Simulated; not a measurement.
# O, r2SCAN: a self-consistent calculation at fixed positions

Program: an electronic-structure code (development build), plane waves with its own PAW datasets. The system is an isolated atom, molecule or cluster in a periodic box.

## Input

Lengths are in Å, energies in eV and positions fractional. Keys for the starting density, mixing and convergence are left out.

```yaml
crystal:
  lattice:
    - [7.955168, 0.0, 0.0]
    - [0.0, 7.528463, 0.0]
    - [0.0, 0.0, 8.243526]
  atoms:
    - { symbol: O, position: [0.5, 0.5, 0.5], spin: 2.0 }
kpoints:
  mp_grid: { grid: [1, 1, 1], shift: [0.0, 0.0, 0.0] }
magnetization:
  spin_polarized: true
scf:
  occupations: { method: gaussian, width: 0.1329 }
hamiltonian:
  pseudopotentials: { kind: paw }
  xc: r2scan
basis:
  ecutwfc: 500
```

## Result

- Free energy: -563.1421 eV per cell, -563.1421 eV per atom (its zero depends on the PAW datasets)
- Energy extrapolated to zero smearing: -563.1421 eV per cell
- Valence electrons: 6
- k-points at the start of the run: 1 (the crystal's symmetry wasn't imposed)
- Spin: collinear
- Total spin moment of the cell: about 2.0 μB

Electrons near each atom are the smooth valence density's integral over a sphere (radii in Å: O 0.95). The spheres may overlap, only waves up to 11 Å⁻¹ are summed, and the values aren't ionic charges. The spin moments are the program's own, from other spheres that don't overlap.

| Atom | Electrons | Spin moment, μB |
|---|---|---|
| O 1 | 5.04 | 2.00 |

Long-wave Fourier components of the smooth valence density, as its integral over the cell times exp(-iG·r), in electrons:

| h k l | d, Å | Re | Im |
|---|---|---|---|
| 0 0 1 | 8.243 | -5.69 | 0.00 |
| 1 0 0 | 7.955 | -5.67 | 0.00 |
| 0 1 0 | 7.529 | -5.67 | 0.00 |
| 1 0 1 | 5.724 | 5.45 | 0.00 |
| 1 0 -1 | 5.724 | 5.32 | 0.00 |
| 0 1 1 | 5.559 | 5.39 | 0.00 |
| 0 1 -1 | 5.559 | 5.39 | 0.00 |
| 1 1 0 | 5.468 | 5.37 | 0.00 |
| 1 -1 0 | 5.468 | 5.37 | 0.00 |
| 1 1 1 | 4.557 | -5.17 | 0.00 |
| 1 1 -1 | 4.557 | -5.04 | 0.00 |
| 1 -1 1 | 4.557 | -5.17 | 0.00 |
| 1 -1 -1 | 4.557 | -5.04 | 0.00 |
| 0 0 2 | 4.122 | 4.88 | 0.00 |

This state isn't known to be the ground state.
